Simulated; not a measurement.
# O2Hf2I2Be, a composed functional: a self-consistent calculation at fixed positions

Program: an electronic-structure code (development build), plane waves with its own PAW datasets. The cell is a crystal's, with a point defect. It was generated, and needn't be a real material.

## Input

Lengths are in Å, energies in eV and positions fractional. Keys for the starting density, mixing and convergence are left out.

```yaml
crystal:
  lattice:
    - [4.075962, 0.036701, 0.009658]
    - [0.036701, 4.080934, 0.002014]
    - [0.021917, 0.004571, 9.278153]
  atoms:
    - { symbol: O, position: [0.97784, 0.023162, 1.5e-05] }
    - { symbol: O, position: [0.496343, 0.541707, 0.014639] }
    - { symbol: Hf, position: [0.930698, 0.491573, 0.15018] }
    - { symbol: Hf, position: [0.44172, 0.022015, 0.872113] }
    - { symbol: I, position: [0.048831, 0.521206, 0.666132] }
    - { symbol: I, position: [0.475921, 0.984733, 0.359064] }
    - { symbol: Be, position: [0.862448, 0.576718, 0.455794] }
kpoints:
  mp_grid: { grid: [5, 5, 2], shift: [0.0, 0.5, 0.5] }
magnetization:
  spin_polarized: false
scf:
  occupations: { method: cold, width: 0.053 }
  lower_state_search: "off"
hamiltonian:
  pseudopotentials: { kind: paw }
  xc: { exchange: pbe, correlation: pbe }
total_charge: 1
basis:
  ecutwfc: 420
```

## Result

- Free energy: -47707.9940 eV per cell, -6815.4277 eV per atom (its zero depends on the PAW datasets)
- Energy extrapolated to zero smearing: -47707.9920 eV per cell
- Valence electrons: 99
- k-points at the start of the run: 25
- Spin: not polarised

Electrons near each atom are the smooth valence density's integral over a sphere (radii in Å: O 0.95, Hf 1.40, I 1.40, Be 1.31). The spheres may overlap, only waves up to 11 Å⁻¹ are summed, and the values aren't ionic charges.

| Atom | Electrons |
|---|---|
| O 1 | 5.56 |
| O 2 | 5.56 |
| Hf 3 | 23.51 |
| Hf 4 | 23.49 |
| I 5 | 15.13 |
| I 6 | 15.00 |
| Be 7 | 1.89 |

Long-wave Fourier components of the smooth valence density, as its integral over the cell times exp(-iG·r), in electrons:

| h k l | d, Å | Re | Im |
|---|---|---|---|
| 0 0 1 | 9.278 | 23.4 | -1.85 |
| 0 0 2 | 4.639 | -5.01 | 2.22 |
| 0 1 0 | 4.080 | -0.91 | 0.03 |
| 1 0 0 | 4.075 | -0.32 | -3.00 |
| 1 0 1 | 3.738 | 12.5 | -5.39 |
| 0 1 1 | 3.736 | 2.13 | 7.34 |
| 0 1 -1 | 3.734 | 0.44 | -14.8 |
| 1 0 -1 | 3.725 | -14.7 | 11.2 |
| 0 0 3 | 3.093 | -1.18 | -0.01 |
| 1 0 2 | 3.069 | 4.96 | -48.1 |
| 0 1 2 | 3.065 | 9.51 | 53.3 |
| 0 1 -2 | 3.062 | 5.80 | -52.9 |
| 1 0 -2 | 3.055 | -18.7 | 49.1 |
| 1 1 0 | 2.910 | -41.8 | -11.4 |

This state isn't known to be the ground state.
